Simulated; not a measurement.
# Tb2Zn2, PBE: a self-consistent calculation at fixed positions

Program: an electronic-structure code (development build), plane waves with its own PAW datasets. The cell is strained, with displaced atoms. It was generated, and needn't be a real material.

## Input

Lengths are in Å, energies in eV and positions fractional. Keys for the starting density, mixing and convergence are left out.

```yaml
crystal:
  lattice:
    - [7.208206, -0.002091, -0.001082]
    - [-0.001046, 3.60309, 0.000925]
    - [-0.000541, 0.000925, 3.598282]
  atoms:
    - { symbol: Tb, position: [0.036567, 0.975745, 0.069138] }
    - { symbol: Tb, position: [0.451976, 0.987948, 0.020603] }
    - { symbol: Zn, position: [0.202993, 0.560042, 0.479662] }
    - { symbol: Zn, position: [0.758415, 0.547017, 0.566825] }
kpoints:
  mp_grid: { grid: [3, 5, 5], shift: [0.0, 0.5, 0.0] }
magnetization:
  spin_polarized: false
scf:
  occupations: { method: fermi_dirac }
  lower_state_search: "off"
hamiltonian:
  pseudopotentials: { kind: paw }
  xc: pbe
basis:
  ecutwfc: 420
```

## Result

- Free energy: -26515.8494 eV per cell, -6628.9623 eV per atom (its zero depends on the PAW datasets)
- Energy extrapolated to zero smearing: -26515.0841 eV per cell
- Valence electrons: 62
- k-points at the start of the run: 38
- Spin: not polarised

Electrons near each atom are the smooth valence density's integral over a sphere (radii in Å: Tb 1.40, Zn 1.40). The spheres may overlap, only waves up to 11 Å⁻¹ are summed, and the values aren't ionic charges.

| Atom | Electrons |
|---|---|
| Tb 1 | 17.04 |
| Tb 2 | 16.88 |
| Zn 3 | 11.51 |
| Zn 4 | 11.03 |

Long-wave Fourier components of the smooth valence density, as its integral over the cell times exp(-iG·r), in electrons:

| h k l | d, Å | Re | Im |
|---|---|---|---|
| 1 0 0 | 7.208 | 4.20 | -8.56 |
| 2 0 0 | 3.604 | 5.66 | -2.61 |
| 0 1 0 | 3.603 | 8.67 | 9.18 |
| 0 0 1 | 3.598 | 7.33 | -4.68 |
| 1 -1 0 | 3.224 | -3.96 | -9.03 |
| 1 1 0 | 3.222 | -1.42 | -4.99 |
| 1 0 -1 | 3.220 | 2.60 | -2.18 |
| 1 0 1 | 3.219 | -10.1 | -9.50 |
| 2 -1 0 | 2.549 | 28.8 | 6.99 |
| 2 1 0 | 2.547 | 31.9 | 1.94 |
| 2 0 -1 | 2.547 | 31.7 | 12.3 |
| 0 1 1 | 2.547 | 33.0 | -10.2 |
| 2 0 1 | 2.546 | 27.6 | -2.06 |
| 0 1 -1 | 2.545 | 32.5 | 4.91 |

This state isn't known to be the ground state.
